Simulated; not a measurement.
# Cu3SbS4, r2SCAN: a self-consistent calculation at fixed positions

Program: an electronic-structure code (development build), plane waves with its own PAW datasets. The cell is a slab in vacuum. It was generated, and needn't be a real material.

## Input

Lengths are in Å, energies in eV and positions fractional. Keys for the starting density, mixing and convergence are left out.

```yaml
crystal:
  lattice:
    - [5.346842, 0.0, 0.0]
    - [2.683113, 6.068048, 0.0]
    - [0.0, 0.0, 21.22972943]
  atoms:
    - { symbol: Cu, position: [0.426055, 0.10477, 0.45834316] }
    - { symbol: Cu, position: [0.127794, 0.743374, 0.50986452] }
    - { symbol: Cu, position: [0.724316, 0.542948, 0.40038193] }
    - { symbol: Sb, position: [0.859523, 0.310618, 0.57545958] }
    - { symbol: S, position: [0.325986, 0.829639, 0.43717284] }
    - { symbol: S, position: [0.073112, 0.436064, 0.48771889] }
    - { symbol: S, position: [0.789302, 0.007325, 0.55105623] }
    - { symbol: S, position: [0.412235, 0.655831, 0.59961807] }
kpoints:
  mp_grid: { grid: [4, 3, 1], shift: [0.0, 0.0, 0.0] }
magnetization:
  spin_polarized: false
scf:
  occupations: { method: fermi_dirac }
  lower_state_search: "off"
hamiltonian:
  pseudopotentials: { kind: paw }
  xc: r2scan
efield:
  axis: 3
  dipole_correction: true
  amplitude: -0.275
basis:
  ecutwfc: 500
```

## Result

- Free energy: -30014.1282 eV per cell, -3751.7660 eV per atom (its zero depends on the PAW datasets)
- Energy extrapolated to zero smearing: -30014.0433 eV per cell
- Valence electrons: 96
- k-points at the start of the run: 7
- Spin: not polarised

Electrons near each atom are the smooth valence density's integral over a sphere (radii in Å: Cu 1.40, Sb 1.40, S 1.32). The spheres may overlap, only waves up to 11 Å⁻¹ are summed, and the values aren't ionic charges.

| Atom | Electrons |
|---|---|
| Cu 1 | 18.45 |
| Cu 2 | 19.13 |
| Cu 3 | 18.11 |
| Sb 4 | 13.09 |
| S 5 | 5.49 |
| S 6 | 5.39 |
| S 7 | 5.48 |
| S 8 | 5.11 |

Long-wave Fourier components of the smooth valence density, as its integral over the cell times exp(-iG·r), in electrons:

| h k l | d, Å | Re | Im |
|---|---|---|---|
| 0 0 1 | 21.230 | -87.2 | -5.30 |
| 0 0 2 | 10.615 | 64.3 | 9.05 |
| 0 0 3 | 7.077 | -35.2 | -10.2 |
| 0 1 0 | 6.068 | -8.39 | 6.19 |
| 0 1 1 | 5.834 | 8.45 | -2.38 |
| 0 1 -1 | 5.834 | 1.58 | -9.13 |
| 0 0 4 | 5.307 | 9.51 | 8.40 |
| 0 1 2 | 5.268 | -1.80 | 0.50 |
| 0 1 -2 | 5.268 | 8.75 | 9.37 |
| 1 1 0 | 4.896 | 2.25 | -12.7 |
| 1 0 0 | 4.890 | 0.47 | 1.89 |
| 1 1 1 | 4.771 | -8.15 | 18.7 |
| 1 1 -1 | 4.771 | 5.26 | -2.62 |
| 1 0 1 | 4.765 | 1.29 | 9.57 |

This state isn't known to be the ground state.
